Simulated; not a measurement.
# I2Os2Pd2, r2SCAN with spin-orbit coupling: a self-consistent calculation at fixed positions

Program: an electronic-structure code (development build), plane waves with its own PAW datasets. The cell is a known structure type with other elements put in, at an estimated volume. It was generated, and needn't be a real material.

## Input

Lengths are in Å, energies in eV and positions fractional. Keys for the starting density, mixing and convergence are left out.

```yaml
crystal:
  lattice:
    - [3.895346, 0.0, 0.0]
    - [0.0, 3.895346, 0.0]
    - [0.0, 0.0, 8.938611]
  atoms:
    - { symbol: I, position: [0.25, 0.25, 0.649] }
    - { symbol: I, position: [0.75, 0.75, 0.351] }
    - { symbol: Os, position: [0.25, 0.25, 0.206] }
    - { symbol: Os, position: [0.75, 0.75, 0.794] }
    - { symbol: Pd, position: [0.75, 0.25, 0.0] }
    - { symbol: Pd, position: [0.25, 0.75, 0.0] }
kpoints:
  mp_grid: { grid: [5, 5, 2], shift: [0.0, 0.0, 0.5] }
magnetization:
  noncollinear: true
  spin_orbit: true
scf:
  occupations: { method: gaussian, width: 0.179 }
hamiltonian:
  pseudopotentials: { kind: paw_fr }
  xc: r2scan
basis:
  ecutwfc: 500
```

## Result

- Free energy: -51728.2197 eV per cell, -8621.3699 eV per atom (its zero depends on the PAW datasets)
- Energy extrapolated to zero smearing: -51728.1656 eV per cell
- Valence electrons: 102
- k-points at the start of the run: 6
- Spin: spinor wavefunctions, with every site's spin moment under 0.01 μB

Electrons near each atom are the smooth valence density's integral over a sphere (radii in Å: I 1.40, Os 1.40, Pd 1.40). The spheres may overlap, only waves up to 11 Å⁻¹ are summed, and the values aren't ionic charges.

| Atom | Electrons |
|---|---|
| I 1 | 15.01 |
| I 2 | 15.01 |
| Os 3 | 14.51 |
| Os 4 | 14.51 |
| Pd 5 | 17.37 |
| Pd 6 | 17.37 |

Long-wave Fourier components of the smooth valence density, as its integral over the cell times exp(-iG·r), in electrons:

| h k l | d, Å | Re | Im |
|---|---|---|---|
| 0 0 1 | 8.939 | 23.5 | 0.00 |
| 0 0 2 | 4.469 | 0.85 | 0.00 |
| 0 1 1 | 3.571 | -1.81 | 0.00 |
| 0 1 -1 | 3.571 | 1.81 | 0.00 |
| 1 0 1 | 3.571 | -1.81 | 0.00 |
| 1 0 -1 | 3.571 | 1.81 | 0.00 |
| 0 0 3 | 2.979 | 28.6 | 0.00 |
| 0 1 2 | 2.937 | -28.2 | 0.00 |
| 0 1 -2 | 2.937 | 28.2 | 0.00 |
| 1 0 2 | 2.937 | -28.2 | 0.00 |
| 1 0 -2 | 2.937 | 28.2 | 0.00 |
| 1 1 0 | 2.754 | -13.6 | 0.00 |
| 1 -1 0 | 2.754 | 13.6 | 0.00 |
| 1 1 1 | 2.632 | 27.0 | 0.00 |

A later search on this cell and these settings reached a lower state, so the state above isn't the ground state.
